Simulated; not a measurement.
# Hf2Te2Ge2Cl, PBE: a self-consistent calculation at fixed positions

Program: an electronic-structure code (development build), plane waves with its own PAW datasets. The cell is a crystal's, with a point defect. It was generated, and needn't be a real material.

## Input

Lengths are in Å, energies in eV and positions fractional. Keys for the starting density, mixing and convergence are left out.

```yaml
crystal:
  lattice:
    - [4.045058, 0.006595, 0.037621]
    - [0.006595, 4.078319, -0.006038]
    - [0.082629, -0.013261, 8.996763]
  atoms:
    - { symbol: Hf, position: [0.018906, 0.512822, 0.213731] }
    - { symbol: Hf, position: [0.500778, 0.981669, 0.768671] }
    - { symbol: Te, position: [0.943136, 0.445024, 0.628227] }
    - { symbol: Te, position: [0.542514, 0.067546, 0.35906] }
    - { symbol: Ge, position: [0.034204, 0.014367, 0.001263] }
    - { symbol: Ge, position: [0.520862, 0.471655, 0.973635] }
    - { symbol: Cl, position: [0.544369, 0.069323, 0.153323] }
kpoints:
  mp_grid: { grid: [5, 5, 2], shift: [0.0, 0.0, 0.0] }
magnetization:
  spin_polarized: false
scf:
  occupations: { method: fermi_dirac }
  lower_state_search: "off"
hamiltonian:
  pseudopotentials: { kind: paw }
  xc: pbe
basis:
  ecutwfc: 420
```

## Result

- Free energy: -55064.5138 eV per cell, -7866.3591 eV per atom (its zero depends on the PAW datasets)
- Energy extrapolated to zero smearing: -55064.4484 eV per cell
- Valence electrons: 119
- k-points at the start of the run: 26
- Spin: not polarised

Electrons near each atom are the smooth valence density's integral over a sphere (radii in Å: Hf 1.40, Te 1.40, Ge 1.40, Cl 1.28). The spheres may overlap, only waves up to 11 Å⁻¹ are summed, and the values aren't ionic charges.

| Atom | Electrons |
|---|---|
| Hf 1 | 23.95 |
| Hf 2 | 23.89 |
| Te 3 | 14.14 |
| Te 4 | 14.94 |
| Ge 5 | 13.20 |
| Ge 6 | 13.19 |
| Cl 7 | 7.32 |

Long-wave Fourier components of the smooth valence density, as its integral over the cell times exp(-iG·r), in electrons:

| h k l | d, Å | Re | Im |
|---|---|---|---|
| 0 0 1 | 8.996 | 18.8 | -3.46 |
| 0 0 2 | 4.498 | -21.7 | -5.75 |
| 0 1 0 | 4.078 | 3.85 | -9.78 |
| 1 0 0 | 4.045 | -4.98 | 5.21 |
| 0 1 -1 | 3.719 | 3.99 | -15.8 |
| 1 0 1 | 3.715 | -2.97 | -26.4 |
| 0 1 1 | 3.710 | -1.43 | 20.2 |
| 1 0 -1 | 3.664 | 1.41 | 15.8 |
| 1 0 2 | 3.035 | 4.88 | -30.0 |
| 0 1 -2 | 3.026 | -3.05 | -27.1 |
| 0 1 2 | 3.017 | -3.16 | 18.7 |
| 0 0 3 | 2.998 | 13.1 | 2.47 |
| 1 0 -2 | 2.980 | 4.02 | 29.3 |
| 1 1 0 | 2.877 | -31.0 | 1.11 |

This state isn't known to be the ground state.
